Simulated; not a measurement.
# Pb2Al2Ge2, r2SCAN: a self-consistent calculation at fixed positions

Program: an electronic-structure code (development build), plane waves with its own PAW datasets. The cell is a known structure type with other elements put in, then strained and with its atoms displaced. It was generated, and needn't be a real material.

## Input

Lengths are in Å, energies in eV and positions fractional. Keys for the starting density, mixing and convergence are left out.

```yaml
crystal:
  lattice:
    - [4.34195, -0.017399, 0.012456]
    - [-0.017399, 4.417648, 0.029771]
    - [0.021408, 0.051167, 7.534118]
  atoms:
    - { symbol: Pb, position: [0.977576, 0.979751, 0.017551] }
    - { symbol: Pb, position: [0.541934, 0.506671, 0.998863] }
    - { symbol: Al, position: [0.52362, 0.984995, 0.693499] }
    - { symbol: Al, position: [0.981792, 0.484664, 0.336341] }
    - { symbol: Ge, position: [0.508218, 0.029083, 0.209639] }
    - { symbol: Ge, position: [0.998726, 0.54266, 0.779522] }
kpoints:
  mp_grid: { grid: [4, 4, 3], shift: [0.5, 0.0, 0.5] }
magnetization:
  spin_polarized: false
scf:
  occupations: { method: fermi_dirac }
  lower_state_search: "off"
hamiltonian:
  pseudopotentials: { kind: paw }
  xc: r2scan
basis:
  ecutwfc: 500
```

## Result

- Free energy: -33521.9095 eV per cell, -5586.9849 eV per atom (its zero depends on the PAW datasets)
- Energy extrapolated to zero smearing: -33521.8686 eV per cell
- Valence electrons: 62
- k-points at the start of the run: 24
- Spin: not polarised

Electrons near each atom are the smooth valence density's integral over a sphere (radii in Å: Pb 1.40, Al 1.40, Ge 1.40). The spheres may overlap, only waves up to 11 Å⁻¹ are summed, and the values aren't ionic charges.

| Atom | Electrons |
|---|---|
| Pb 1 | 12.40 |
| Pb 2 | 12.36 |
| Al 3 | 1.65 |
| Al 4 | 1.65 |
| Ge 5 | 13.07 |
| Ge 6 | 12.96 |

Long-wave Fourier components of the smooth valence density, as its integral over the cell times exp(-iG·r), in electrons:

| h k l | d, Å | Re | Im |
|---|---|---|---|
| 0 0 1 | 7.534 | 28.4 | -0.89 |
| 0 1 0 | 4.417 | 0.16 | 2.67 |
| 1 0 0 | 4.342 | 0.27 | 5.02 |
| 0 1 1 | 3.833 | -4.00 | -18.5 |
| 0 1 -1 | 3.788 | 5.57 | 21.6 |
| 1 0 1 | 3.771 | -0.16 | 22.2 |
| 0 0 2 | 3.767 | -2.74 | -2.98 |
| 1 0 -1 | 3.752 | -1.24 | -14.7 |
| 1 -1 0 | 3.109 | -4.88 | -5.48 |
| 1 1 0 | 3.084 | -5.19 | 4.48 |
| 0 1 2 | 2.885 | -1.45 | -9.63 |
| 1 -1 -1 | 2.879 | 9.09 | -1.68 |
| 1 -1 1 | 2.868 | 11.6 | -2.83 |
| 1 1 1 | 2.868 | 9.83 | -0.07 |

This state isn't known to be the ground state.
